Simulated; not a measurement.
# FeIn2S4, r2SCAN: a self-consistent calculation at fixed positions

Program: an electronic-structure code (development build), plane waves with its own PAW datasets. The cell is a known structure type with other elements put in, at an estimated volume. It was generated, and needn't be a real material.

## Input

Lengths are in Å, energies in eV and positions fractional. Keys for the starting density, mixing and convergence are left out.

```yaml
crystal:
  lattice:
    - [3.766468, 0.0, 0.0]
    - [-1.883234, 3.26186, 0.0]
    - [0.0, 0.0, 12.427077]
  atoms:
    - { symbol: Fe, position: [0.0, 0.0, 0.5] }
    - { symbol: In, position: [0.3333, 0.6667, 0.2092] }
    - { symbol: In, position: [0.6667, 0.3333, 0.7908] }
    - { symbol: S, position: [0.3333, 0.6667, 0.8694] }
    - { symbol: S, position: [0.6667, 0.3333, 0.1306] }
    - { symbol: S, position: [0.3333, 0.6667, 0.3927] }
    - { symbol: S, position: [0.6667, 0.3333, 0.6073] }
kpoints:
  mp_grid: { grid: [6, 6, 2], shift: [0.0, 0.0, 0.5] }
magnetization:
  spin_polarized: false
scf:
  occupations: { method: cold, width: 0.0788 }
  lower_state_search: "off"
hamiltonian:
  pseudopotentials: { kind: paw }
  xc: r2scan
basis:
  ecutwfc: 500
```

## Result

- Free energy: -19335.1552 eV per cell, -2762.1650 eV per atom (its zero depends on the PAW datasets)
- Energy extrapolated to zero smearing: -19335.1552 eV per cell
- Valence electrons: 66
- k-points at the start of the run: 21
- Spin: not polarised

Electrons near each atom are the smooth valence density's integral over a sphere (radii in Å: Fe 1.40, In 1.40, S 1.32). The spheres may overlap, only waves up to 11 Å⁻¹ are summed, and the values aren't ionic charges.

| Atom | Electrons |
|---|---|
| Fe 1 | 15.24 |
| In 2 | 11.79 |
| In 3 | 11.79 |
| S 4 | 5.54 |
| S 5 | 5.54 |
| S 6 | 5.41 |
| S 7 | 5.41 |

Long-wave Fourier components of the smooth valence density, as the integral over the cell of the density times exp(-iG·r), in electrons:

| h k l | d, Å | Re | Im |
|---|---|---|---|
| 0 0 1 | 12.427 | -10.5 | 0.00 |
| 0 0 2 | 6.213 | -3.11 | 0.00 |
| 0 0 3 | 4.142 | -28.7 | 0.00 |
| 1 0 0 | 3.262 | -2.25 | 0.00 |
| 0 1 0 | 3.262 | -2.25 | 0.00 |
| 1 -1 0 | 3.262 | -2.27 | 0.00 |
| 0 1 1 | 3.155 | -0.95 | 0.00 |
| 0 1 -1 | 3.155 | -26.0 | 0.00 |
| 1 0 1 | 3.155 | -26.0 | 0.00 |
| 1 0 -1 | 3.155 | -0.95 | 0.00 |
| 1 -1 1 | 3.155 | -0.95 | 0.00 |
| 1 -1 -1 | 3.155 | -26.0 | 0.00 |
| 0 0 4 | 3.107 | 8.96 | 0.00 |
| 0 1 2 | 2.888 | 15.0 | 0.00 |

This state isn't known to be the ground state. Spin polarisation was switched off, and a magnetic state may lie much lower.
